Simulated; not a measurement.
# Bi4Se4Te2, a composed functional: a self-consistent calculation at fixed positions

Program: an electronic-structure code (development build), plane waves with its own PAW datasets. The cell is a slab in vacuum. It was generated, and needn't be a real material.

## Input

Lengths are in Å, energies in eV and positions fractional. Keys for the starting density, mixing and convergence are left out.

```yaml
crystal:
  lattice:
    - [4.058444, 0.0, 0.0]
    - [2.038816, -3.54203, 0.0]
    - [0.0, 0.0, 34.60431082]
  atoms:
    - { symbol: Bi, position: [0.877178, 0.006556, 0.476511] }
    - { symbol: Bi, position: [0.299525, 0.289844, 0.75436586] }
    - { symbol: Bi, position: [0.638287, 0.57252, 0.36580343] }
    - { symbol: Bi, position: [0.84391, 0.969944, 0.64531935] }
    - { symbol: Se, position: [0.91294, 0.928175, 0.32179573] }
    - { symbol: Se, position: [0.264187, 0.287887, 0.59623761] }
    - { symbol: Se, position: [0.269297, 0.214943, 0.24563414] }
    - { symbol: Se, position: [0.558868, 0.606703, 0.52170259] }
    - { symbol: Te, position: [0.246649, 0.235851, 0.41467128] }
    - { symbol: Te, position: [0.488757, 0.756178, 0.70441364] }
kpoints:
  mp_grid: { grid: [5, 5, 1], shift: [0.0, 0.0, 0.0] }
magnetization:
  spin_polarized: false
scf:
  occupations: { method: fermi_dirac, width: 0.035 }
  lower_state_search: "off"
hamiltonian:
  pseudopotentials: { kind: paw }
  xc: { exchange: { rpw86: 0.47, pbe: 0.53 }, correlation: lyp }
efield:
  axis: 3
  dipole_correction: true
basis:
  ecutwfc: 420
```

## Result

- Free energy: -85618.4136 eV per cell, -8561.8414 eV per atom (its zero depends on the PAW datasets)
- Energy extrapolated to zero smearing: -85618.3895 eV per cell
- Valence electrons: 156
- k-points at the start of the run: 13
- Spin: not polarised

Electrons near each atom are the smooth valence density's integral over a sphere (radii in Å: Bi 1.40, Se 1.40, Te 1.40). The spheres may overlap, only waves up to 11 Å⁻¹ are summed, and the values aren't ionic charges.

| Atom | Electrons |
|---|---|
| Bi 1 | 12.81 |
| Bi 2 | 12.89 |
| Bi 3 | 12.93 |
| Bi 4 | 12.83 |
| Se 5 | 14.95 |
| Se 6 | 14.90 |
| Se 7 | 14.44 |
| Se 8 | 14.97 |
| Te 9 | 14.36 |
| Te 10 | 14.35 |

Long-wave Fourier components of the smooth valence density, as its integral over the cell times exp(-iG·r), in electrons:

| h k l | d, Å | Re | Im |
|---|---|---|---|
| 0 0 1 | 34.604 | -87.0 | 1.45 |
| 0 0 2 | 17.302 | -16.4 | 3.16 |
| 0 0 3 | 11.535 | 26.2 | -8.04 |
| 0 0 4 | 8.651 | 10.9 | 4.53 |
| 0 0 5 | 6.921 | -7.21 | 4.19 |
| 0 0 6 | 5.767 | -7.27 | -5.68 |
| 0 0 7 | 4.944 | -12.1 | -4.13 |
| 0 0 8 | 4.325 | 25.1 | 11.2 |
| 0 0 9 | 3.845 | -5.99 | -0.47 |
| 0 1 0 | 3.542 | 10.2 | -14.0 |
| 1 1 0 | 3.526 | -16.0 | 1.12 |
| 0 1 1 | 3.524 | -9.42 | -3.48 |
| 0 1 -1 | 3.524 | 3.34 | 7.67 |
| 1 0 0 | 3.517 | -10.9 | -12.3 |

This state isn't known to be the ground state.
